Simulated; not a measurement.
# BiS5, HSE06: a self-consistent calculation at fixed positions

Program: an electronic-structure code (development build), plane waves with its own PAW datasets. The system is an isolated atom, molecule or cluster in a periodic box.

## Input

Lengths are in Å, energies in eV and positions fractional. Keys for the starting density, mixing and convergence are left out.

```yaml
crystal:
  lattice:
    - [13.933052, 0.0, 0.0]
    - [0.0, 13.933052, 0.0]
    - [0.0, 0.0, 13.933052]
  atoms:
    - { symbol: Bi, position: [0.5, 0.5, 0.5] }
    - { symbol: S, position: [0.377104298, 0.362888315, 0.556709401] }
    - { symbol: S, position: [0.423884219, 0.5, 0.32895509] }
    - { symbol: S, position: [0.623533871, 0.362888315, 0.442832246] }
    - { symbol: S, position: [0.377104298, 0.637111685, 0.556709401] }
    - { symbol: S, position: [0.623533871, 0.637111685, 0.442832246] }
kpoints:
  mp_grid: { grid: [1, 1, 1], shift: [0, 0, 0] }
magnetization:
  spin_polarized: false
scf:
  occupations: { method: fermi_dirac }
hamiltonian:
  pseudopotentials: { kind: paw }
  xc: hse06
basis:
  ecutwfc: 420
```

## Result

- Free energy: -16900.9461 eV per cell, -2816.8243 eV per atom (its zero depends on the PAW datasets)
- Valence electrons: 45
- k-points at the start of the run: 1
- Spin: not polarised

Electrons near each atom are the smooth valence density's integral over a sphere (radii in Å: Bi 1.40, S 1.32). The spheres may overlap, only waves up to 11 Å⁻¹ are summed, and the values aren't ionic charges.

| Atom | Electrons |
|---|---|
| Bi 1 | 12.62 |
| S 2 | 4.86 |
| S 3 | 4.86 |
| S 4 | 4.86 |
| S 5 | 4.86 |
| S 6 | 4.86 |

Long-wave Fourier components of the smooth valence density, as its integral over the cell times exp(-iG·r), in electrons:

| h k l | d, Å | Re | Im |
|---|---|---|---|
| 0 0 1 | 13.933 | -38.7 | -5.16 |
| 0 1 0 | 13.933 | -35.1 | 0.00 |
| 1 0 0 | 13.933 | -35.9 | -2.65 |
| 0 1 1 | 9.852 | 30.0 | 4.95 |
| 0 1 -1 | 9.852 | 30.0 | -4.95 |
| 1 0 1 | 9.852 | 34.2 | 5.60 |
| 1 0 -1 | 9.852 | 27.8 | -3.16 |
| 1 1 0 | 9.852 | 29.0 | 2.55 |
| 1 -1 0 | 9.852 | 29.0 | 2.55 |
| 1 1 1 | 8.044 | -26.1 | -5.39 |
| 1 1 -1 | 8.044 | -23.5 | 3.02 |
| 1 -1 1 | 8.044 | -26.1 | -5.39 |
| 1 -1 -1 | 8.044 | -23.5 | 3.02 |
| 0 0 2 | 6.966 | 25.5 | 4.42 |

This state isn't known to be the ground state.
